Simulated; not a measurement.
# Cd2H4O4, PBE: a self-consistent calculation at fixed positions

Program: an electronic-structure code (development build), plane waves with its own PAW datasets. The cell is strained, with displaced atoms. It was generated, and needn't be a real material.

## Input

Lengths are in Å, energies in eV and positions fractional. Keys for the starting density, mixing and convergence are left out.

```yaml
crystal:
  lattice:
    - [-0.058189, 0.048857, 3.367222]
    - [5.44042, -0.012507, 0.047517]
    - [2.679829, 5.131257, 1.78046]
  atoms:
    - { symbol: Cd, position: [0.84207, 0.842861, 0.311088] }
    - { symbol: Cd, position: [0.150802, 0.149811, 0.696984] }
    - { symbol: H, position: [0.17337, 0.676894, 0.671958] }
    - { symbol: H, position: [0.833311, 0.351567, 0.32814] }
    - { symbol: H, position: [0.840462, 0.498302, 0.999708] }
    - { symbol: O, position: [0.48447, 0.109073, 0.001057] }
    - { symbol: O, position: [0.200562, 0.591888, 0.560737] }
    - { symbol: O, position: [0.779737, 0.15467, 0.443513] }
    - { symbol: H, position: [0.249893, 0.665676, 0.998349] }
    - { symbol: O, position: [0.946424, 0.688845, 0.997597] }
kpoints:
  mp_grid: { grid: [6, 4, 4], shift: [0.0, 0.5, 0.0] }
magnetization:
  spin_polarized: false
scf:
  occupations: { method: fermi_dirac }
  lower_state_search: "off"
hamiltonian:
  pseudopotentials: { kind: paw }
  xc: pbe
basis:
  ecutwfc: 420
```

## Result

- Free energy: -18839.7371 eV per cell, -1883.9737 eV per atom (its zero depends on the PAW datasets)
- Energy extrapolated to zero smearing: -18839.7342 eV per cell
- Valence electrons: 68
- k-points at the start of the run: 48
- Spin: not polarised

Electrons near each atom are the smooth valence density's integral over a sphere (radii in Å: Cd 1.40, H 0.66, O 0.95). The spheres may overlap, only waves up to 11 Å⁻¹ are summed, and the values aren't ionic charges.

| Atom | Electrons |
|---|---|
| Cd 1 | 18.84 |
| Cd 2 | 18.86 |
| H 3 | 1.11 |
| H 4 | 1.09 |
| H 5 | 0.78 |
| O 6 | 5.52 |
| O 7 | 5.88 |
| O 8 | 5.87 |
| H 9 | 0.90 |
| O 10 | 5.88 |

Long-wave Fourier components of the smooth valence density, as its integral over the cell times exp(-iG·r), in electrons:

| h k l | d, Å | Re | Im |
|---|---|---|---|
| 0 0 1 | 5.111 | -10.5 | 0.49 |
| 0 1 0 | 4.811 | 18.1 | 0.94 |
| 0 1 1 | 4.794 | 18.2 | 0.61 |
| 1 0 1 | 3.225 | 17.8 | 1.08 |
| 1 0 0 | 3.171 | 18.5 | 1.46 |
| 0 1 -1 | 2.893 | -20.1 | 3.83 |
| 0 1 2 | 2.882 | -20.3 | 5.33 |
| 1 -1 0 | 2.874 | 14.6 | -1.89 |
| 1 1 1 | 2.852 | 12.8 | -0.28 |
| 0 2 1 | 2.720 | 24.1 | 1.56 |
| 0 0 2 | 2.556 | -3.86 | 0.83 |
| 1 -1 1 | 2.534 | -5.84 | -11.7 |
| 1 1 2 | 2.514 | -8.49 | 10.6 |
| 1 -1 -1 | 2.477 | -6.10 | -11.6 |

This state isn't known to be the ground state.
